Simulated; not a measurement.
# Cd4As6I2, r2SCAN: a self-consistent calculation at fixed positions

Program: an electronic-structure code (development build), plane waves with its own PAW datasets. The cell matches entry 9011252 of the Crystallography Open Database, at 1.024 times its volume per atom.

## Input

Lengths are in Å, energies in eV and positions fractional. Keys for the starting density, mixing and convergence are left out.

```yaml
crystal:
  lattice:
    - [4.250945, 4.834467, 0.0]
    - [4.250945, -4.834467, 0.0]
    - [1.481078, 0.0, -7.87606]
  atoms:
    - { symbol: Cd, position: [0.3895, 0.1007, 0.71] }
    - { symbol: Cd, position: [0.8993, 0.6105, 0.79] }
    - { symbol: Cd, position: [0.6105, 0.8993, 0.29] }
    - { symbol: Cd, position: [0.1007, 0.3895, 0.21] }
    - { symbol: As, position: [0.1715, 0.0771, 0.0307] }
    - { symbol: As, position: [0.9229, 0.8285, 0.4693] }
    - { symbol: As, position: [0.8285, 0.9229, 0.9693] }
    - { symbol: As, position: [0.0771, 0.1715, 0.5307] }
    - { symbol: As, position: [0.7905, 0.2095, 0.75] }
    - { symbol: As, position: [0.2095, 0.7905, 0.25] }
    - { symbol: I, position: [0.3736, 0.6264, 0.75] }
    - { symbol: I, position: [0.6264, 0.3736, 0.25] }
kpoints:
  mp_grid: { grid: [3, 3, 3], shift: [0.5, 0.5, 0.5] }
magnetization:
  spin_polarized: false
scf:
  occupations: { method: fermi_dirac }
  lower_state_search: "off"
hamiltonian:
  pseudopotentials: { kind: paw }
  xc: r2scan
basis:
  ecutwfc: 500
```

## Result

- Free energy: -77319.8975 eV per cell, -6443.3248 eV per atom (its zero depends on the PAW datasets)
- Energy extrapolated to zero smearing: -77319.8973 eV per cell
- Valence electrons: 204
- k-points at the start of the run: 10
- Spin: not polarised

Electrons near each atom are the smooth valence density's integral over a sphere (radii in Å: Cd 1.40, As 1.40, I 1.40). The spheres may overlap, only waves up to 11 Å⁻¹ are summed, and the values aren't ionic charges.

| Atom | Electrons |
|---|---|
| Cd 1 | 18.69 |
| Cd 2 | 18.69 |
| Cd 3 | 18.69 |
| Cd 4 | 18.69 |
| As 5 | 14.12 |
| As 6 | 14.12 |
| As 7 | 14.12 |
| As 8 | 14.12 |
| As 9 | 14.12 |
| As 10 | 14.12 |
| I 11 | 15.11 |
| I 12 | 15.11 |

Long-wave Fourier components of the smooth valence density, as its integral over the cell times exp(-iG·r), in electrons:

| h k l | d, Å | Re | Im |
|---|---|---|---|
| 0 1 0 | 6.322 | 23.9 | 0.00 |
| 1 0 0 | 6.322 | 23.9 | 0.00 |
| 0 1 1 | 5.306 | 2.27 | 0.00 |
| 1 0 1 | 5.306 | -2.27 | 0.00 |
| 1 -1 0 | 4.835 | 3.10 | 0.00 |
| 0 1 -1 | 4.625 | -8.23 | 0.00 |
| 1 0 -1 | 4.625 | 8.23 | 0.00 |
| 1 1 0 | 4.178 | -14.0 | 0.00 |
| 1 -1 1 | 4.120 | 17.9 | 0.00 |
| 1 -1 -1 | 4.120 | -17.9 | 0.00 |
| 0 0 2 | 3.938 | -59.3 | 0.00 |
| 0 1 2 | 3.574 | 8.66 | 0.00 |
| 1 0 2 | 3.574 | 8.66 | 0.00 |
| 1 1 2 | 3.173 | -10.1 | 0.00 |

This state isn't known to be the ground state.
